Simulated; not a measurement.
# Gd2B12, PBE: a self-consistent calculation at fixed positions

Program: an electronic-structure code (development build), plane waves with its own PAW datasets. The cell is strained, with displaced atoms. It was generated, and needn't be a real material.

## Input

Lengths are in Å, energies in eV and positions fractional. Keys for the starting density, mixing and convergence are left out.

```yaml
crystal:
  lattice:
    - [4.061354, -0.000739, -4.091797]
    - [0.021261, 4.115629, 0.021999]
    - [4.123843, 0.04326, 4.154287]
  atoms:
    - { symbol: Gd, position: [0.003108, 0.989589, 0.968307] }
    - { symbol: Gd, position: [0.484207, 0.014514, 0.496756] }
    - { symbol: B, position: [0.350938, 0.518842, 0.830409] }
    - { symbol: B, position: [0.833032, 0.489795, 0.345184] }
    - { symbol: B, position: [0.006725, 0.169222, 0.503712] }
    - { symbol: B, position: [0.516111, 0.222598, 0.999407] }
    - { symbol: B, position: [0.152237, 0.489634, 0.661358] }
    - { symbol: B, position: [0.638094, 0.516459, 0.130203] }
    - { symbol: B, position: [0.971194, 0.815943, 0.495664] }
    - { symbol: B, position: [0.500201, 0.804144, 0.997002] }
    - { symbol: B, position: [0.150543, 0.511109, 0.356438] }
    - { symbol: B, position: [0.628898, 0.514451, 0.852238] }
    - { symbol: B, position: [0.343611, 0.51366, 0.144416] }
    - { symbol: B, position: [0.857891, 0.504066, 0.641026] }
kpoints:
  mp_grid: { grid: [3, 5, 3], shift: [0.0, 0.0, 0.0] }
magnetization:
  spin_polarized: false
scf:
  occupations: { method: fermi_dirac, width: 0.0685 }
  lower_state_search: "off"
hamiltonian:
  pseudopotentials: { kind: paw }
  xc: pbe
basis:
  ecutwfc: 420
```

## Result

- Free energy: -20525.6725 eV per cell, -1466.1195 eV per atom (its zero depends on the PAW datasets)
- Energy extrapolated to zero smearing: -20525.1663 eV per cell
- Valence electrons: 72
- k-points at the start of the run: 23
- Spin: not polarised

Electrons near each atom are the smooth valence density's integral over a sphere (radii in Å: Gd 1.40, B 1.15). The spheres may overlap, only waves up to 11 Å⁻¹ are summed, and the values aren't ionic charges.

| Atom | Electrons |
|---|---|
| Gd 1 | 15.80 |
| Gd 2 | 15.79 |
| B 3 | 3.80 |
| B 4 | 3.38 |
| B 5 | 3.59 |
| B 6 | 3.72 |
| B 7 | 3.64 |
| B 8 | 3.99 |
| B 9 | 3.70 |
| B 10 | 3.76 |
| B 11 | 3.39 |
| B 12 | 3.94 |
| B 13 | 3.56 |
| B 14 | 3.56 |

Long-wave Fourier components of the smooth valence density, as its integral over the cell times exp(-iG·r), in electrons:

| h k l | d, Å | Re | Im |
|---|---|---|---|
| 0 0 1 | 5.853 | -0.17 | 3.19 |
| 1 0 0 | 5.765 | -0.47 | -1.53 |
| 1 0 -1 | 4.122 | 11.5 | -1.70 |
| 0 1 0 | 4.115 | 12.7 | 0.42 |
| 1 0 1 | 4.092 | 12.4 | 3.71 |
| 0 1 1 | 3.390 | -1.11 | 3.84 |
| 1 -1 0 | 3.350 | 1.29 | -2.55 |
| 1 1 0 | 3.349 | 0.96 | 0.46 |
| 0 1 -1 | 3.343 | -0.87 | 0.30 |
| 1 -1 -1 | 2.928 | 22.0 | -1.28 |
| 0 0 2 | 2.926 | 22.0 | 4.29 |
| 1 1 1 | 2.917 | 22.4 | 2.41 |
| 1 1 -1 | 2.897 | 22.7 | -1.89 |
| 1 -1 1 | 2.887 | 21.2 | 3.64 |

This state isn't known to be the ground state.
